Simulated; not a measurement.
# Cr3Al12, a composed functional: a self-consistent calculation at fixed positions

Program: an electronic-structure code (development build), plane waves with its own PAW datasets. The cell is strained, with displaced atoms. It was generated, and needn't be a real material.

## Input

Lengths are in Å, energies in eV and positions fractional. Keys for the starting density, mixing and convergence are left out.

```yaml
crystal:
  lattice:
    - [5.047924, -0.12096, -0.04372]
    - [2.728162, -8.791254, 0.041636]
    - [0.941924, 0.015115, -5.132031]
  atoms:
    - { symbol: Cr, position: [0.270302, 0.299255, 0.176329] }
    - { symbol: Cr, position: [0.536765, 0.756469, 0.176303] }
    - { symbol: Al, position: [0.287964, 0.994832, 0.982023] }
    - { symbol: Cr, position: [0.730633, 0.971656, 0.810878] }
    - { symbol: Al, position: [0.633857, 0.989978, 0.350713] }
    - { symbol: Al, position: [0.867847, 0.217774, 0.040973] }
    - { symbol: Al, position: [0.094627, 0.752168, 0.093849] }
    - { symbol: Al, position: [0.492634, 0.249068, 0.687553] }
    - { symbol: Al, position: [0.725962, 0.725424, 0.699721] }
    - { symbol: Al, position: [0.99669, 0.159462, 0.593727] }
    - { symbol: Al, position: [0.178211, 0.856152, 0.563967] }
    - { symbol: Al, position: [0.803708, 0.51185, 0.470488] }
    - { symbol: Al, position: [0.317657, 0.527041, 0.462037] }
    - { symbol: Al, position: [0.962482, 0.492078, 0.926006] }
    - { symbol: Al, position: [0.512997, 0.496137, 0.980124] }
kpoints:
  mp_grid: { grid: [4, 2, 4], shift: [0.0, 0.5, 0.0] }
magnetization:
  spin_polarized: false
scf:
  occupations: { method: gaussian, width: 0.0672 }
  lower_state_search: "off"
hamiltonian:
  pseudopotentials: { kind: paw }
  xc:
    exchange: { pbe: { weight: 1.0, kappa: 1.036, mu: 0.1986 } }
    correlation: pbe
basis:
  ecutwfc: 420
```

## Result

- Free energy: -16539.8428 eV per cell, -1102.6562 eV per atom (its zero depends on the PAW datasets)
- Energy extrapolated to zero smearing: -16539.8340 eV per cell
- Valence electrons: 78
- k-points at the start of the run: 16
- Spin: not polarised

Electrons near each atom are the smooth valence density's integral over a sphere (radii in Å: Cr 1.40, Al 1.40). The spheres may overlap, only waves up to 11 Å⁻¹ are summed, and the values aren't ionic charges.

| Atom | Electrons |
|---|---|
| Cr 1 | 13.43 |
| Cr 2 | 13.74 |
| Al 3 | 2.56 |
| Cr 4 | 13.86 |
| Al 5 | 2.16 |
| Al 6 | 2.38 |
| Al 7 | 2.31 |
| Al 8 | 2.29 |
| Al 9 | 2.57 |
| Al 10 | 2.32 |
| Al 11 | 2.40 |
| Al 12 | 2.46 |
| Al 13 | 2.31 |
| Al 14 | 2.56 |
| Al 15 | 2.55 |

Long-wave Fourier components of the smooth valence density, as its integral over the cell times exp(-iG·r), in electrons:

| h k l | d, Å | Re | Im |
|---|---|---|---|
| 0 1 0 | 8.723 | 7.67 | 3.54 |
| 0 0 1 | 5.123 | 14.8 | -7.85 |
| 1 1 0 | 4.827 | -15.5 | 3.68 |
| 1 0 0 | 4.704 | -13.2 | 3.35 |
| 0 1 -1 | 4.447 | 2.99 | -12.2 |
| 0 1 1 | 4.389 | 1.81 | 13.0 |
| 0 2 0 | 4.361 | -8.00 | 10.6 |
| 1 1 1 | 3.880 | -20.2 | 7.97 |
| 1 2 0 | 3.866 | 12.2 | 12.9 |
| 1 0 1 | 3.834 | -22.9 | 9.23 |
| 1 -1 0 | 3.682 | 12.2 | 21.5 |
| 0 2 -1 | 3.346 | -7.72 | -19.3 |
| 1 2 1 | 3.313 | 1.12 | -12.5 |
| 0 2 1 | 3.297 | -1.71 | 28.0 |

This state isn't known to be the ground state.
